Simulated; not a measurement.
# FeZn15Se16, r2SCAN: a self-consistent calculation at fixed positions

Program: an electronic-structure code (development build), plane waves with its own PAW datasets. The cell is a crystal's, with a point defect. It was generated, and needn't be a real material.

## Input

Lengths are in Å, energies in eV and positions fractional. Keys for the starting density, mixing and convergence are left out.

```yaml
crystal:
  lattice:
    - [-5.7048899, 5.7048899, 5.7048899]
    - [5.7048899, -5.7048899, 5.7048899]
    - [5.7048899, 5.7048899, -5.7048899]
  atoms:
    - { symbol: Fe, position: [0.0, 0.0, 0.0], spin: 4.0 }
    - { symbol: Zn, position: [0.0, 0.25, 0.75] }
    - { symbol: Zn, position: [0.0, 0.5, 0.5] }
    - { symbol: Zn, position: [0.0, 0.75, 0.25] }
    - { symbol: Zn, position: [0.25, 0.0, 0.75] }
    - { symbol: Zn, position: [0.25, 0.25, 0.5] }
    - { symbol: Zn, position: [0.25, 0.5, 0.25] }
    - { symbol: Zn, position: [0.25, 0.75, 0.0] }
    - { symbol: Zn, position: [0.5, 0.0, 0.5] }
    - { symbol: Zn, position: [0.5, 0.25, 0.25] }
    - { symbol: Zn, position: [0.5, 0.5, 0.0] }
    - { symbol: Zn, position: [0.5, 0.75, 0.75] }
    - { symbol: Zn, position: [0.75, 0.0, 0.25] }
    - { symbol: Zn, position: [0.75, 0.25, 0.0] }
    - { symbol: Zn, position: [0.75, 0.5, 0.75] }
    - { symbol: Zn, position: [0.75, 0.75, 0.5] }
    - { symbol: Se, position: [0.247656351, 0.247656351, 0.247656351] }
    - { symbol: Se, position: [0.25, 0.5, 0.0] }
    - { symbol: Se, position: [0.25, 0.75, 0.75] }
    - { symbol: Se, position: [0.25, 0.0, 0.5] }
    - { symbol: Se, position: [0.5, 0.25, 0.0] }
    - { symbol: Se, position: [0.5, 0.5, 0.75] }
    - { symbol: Se, position: [0.5, 0.75, 0.5] }
    - { symbol: Se, position: [0.5, 0.0, 0.25] }
    - { symbol: Se, position: [0.75, 0.25, 0.75] }
    - { symbol: Se, position: [0.75, 0.5, 0.5] }
    - { symbol: Se, position: [0.75, 0.75, 0.25] }
    - { symbol: Se, position: [0.752343649, 0.0, 0.0] }
    - { symbol: Se, position: [0.0, 0.25, 0.5] }
    - { symbol: Se, position: [0.0, 0.5, 0.25] }
    - { symbol: Se, position: [0.0, 0.752343649, 0.0] }
    - { symbol: Se, position: [0.0, 0.0, 0.752343649] }
kpoints:
  mp_grid: { grid: [3, 3, 3], shift: [0.0, 0.0, 0.0] }
magnetization:
  spin_polarized: true
scf:
  occupations: { method: fermi_dirac }
hamiltonian:
  pseudopotentials: { kind: paw }
  xc: r2scan
basis:
  ecutwfc: 500
total_charge: 2
```

## Result

- Free energy: -142060.0066 eV per cell, -4439.3752 eV per atom (its zero depends on the PAW datasets)
- Energy extrapolated to zero smearing: -142059.9206 eV per cell
- Valence electrons: 450
- k-points at the start of the run: 4
- Spin: collinear

Electrons near each atom are the smooth valence density's integral over a sphere (radii in Å: Fe 1.40, Zn 1.40, Se 1.40). The spheres may overlap, only waves up to 11 Å⁻¹ are summed, and the values aren't ionic charges. The spin moments are the program's own, from other spheres that don't overlap.

| Atom | Electrons | Spin moment, μB |
|---|---|---|
| Fe 1 | 15.14 | 3.71 |
| Zn 2 | 11.24 | 0.01 |
| Zn 3 | 11.25 | 0.00 |
| Zn 4 | 11.24 | 0.01 |
| Zn 5 | 11.24 | 0.01 |
| Zn 6 | 11.24 | 0.01 |
| Zn 7 | 11.24 | 0.01 |
| Zn 8 | 11.24 | 0.01 |
| Zn 9 | 11.25 | 0.00 |
| Zn 10 | 11.24 | 0.01 |
| Zn 11 | 11.25 | 0.00 |
| Zn 12 | 11.24 | 0.01 |
| Zn 13 | 11.24 | 0.01 |
| Zn 14 | 11.24 | 0.01 |
| Zn 15 | 11.24 | 0.01 |
| Zn 16 | 11.24 | 0.01 |
| Se 17 | 15.14 | 0.08 |
| Se 18 | 15.13 | 0.00 |
| Se 19 | 15.13 | 0.00 |
| Se 20 | 15.13 | 0.00 |
| Se 21 | 15.13 | 0.00 |
| Se 22 | 15.13 | 0.00 |
| Se 23 | 15.13 | 0.00 |
| Se 24 | 15.13 | 0.00 |
| Se 25 | 15.13 | 0.00 |
| Se 26 | 15.13 | 0.00 |
| Se 27 | 15.13 | 0.00 |
| Se 28 | 15.14 | 0.08 |
| Se 29 | 15.13 | 0.00 |
| Se 30 | 15.13 | 0.00 |
| Se 31 | 15.14 | 0.08 |
| Se 32 | 15.14 | 0.08 |

Long-wave Fourier components of the smooth valence density, as its integral over the cell times exp(-iG·r), in electrons:

| h k l | d, Å | Re | Im |
|---|---|---|---|
| 0 0 1 | 8.068 | 4.15 | 0.00 |
| 0 1 0 | 8.068 | 4.15 | 0.00 |
| 0 1 -1 | 8.068 | 4.15 | 0.00 |
| 1 0 0 | 8.068 | 4.15 | 0.00 |
| 1 0 -1 | 8.068 | 4.15 | 0.00 |
| 1 -1 0 | 8.068 | 4.15 | 0.00 |
| 1 1 -1 | 5.705 | 4.42 | 0.00 |
| 1 -1 1 | 5.705 | 4.42 | 0.00 |
| 1 -1 -1 | 5.705 | 4.42 | 0.00 |
| 0 1 1 | 4.658 | 3.80 | -0.48 |
| 0 1 -2 | 4.658 | 3.80 | -0.48 |
| 1 0 1 | 4.658 | 3.80 | -0.48 |
| 1 0 -2 | 4.658 | 3.80 | -0.48 |
| 1 -2 0 | 4.658 | 3.80 | -0.48 |

This state isn't known to be the ground state.
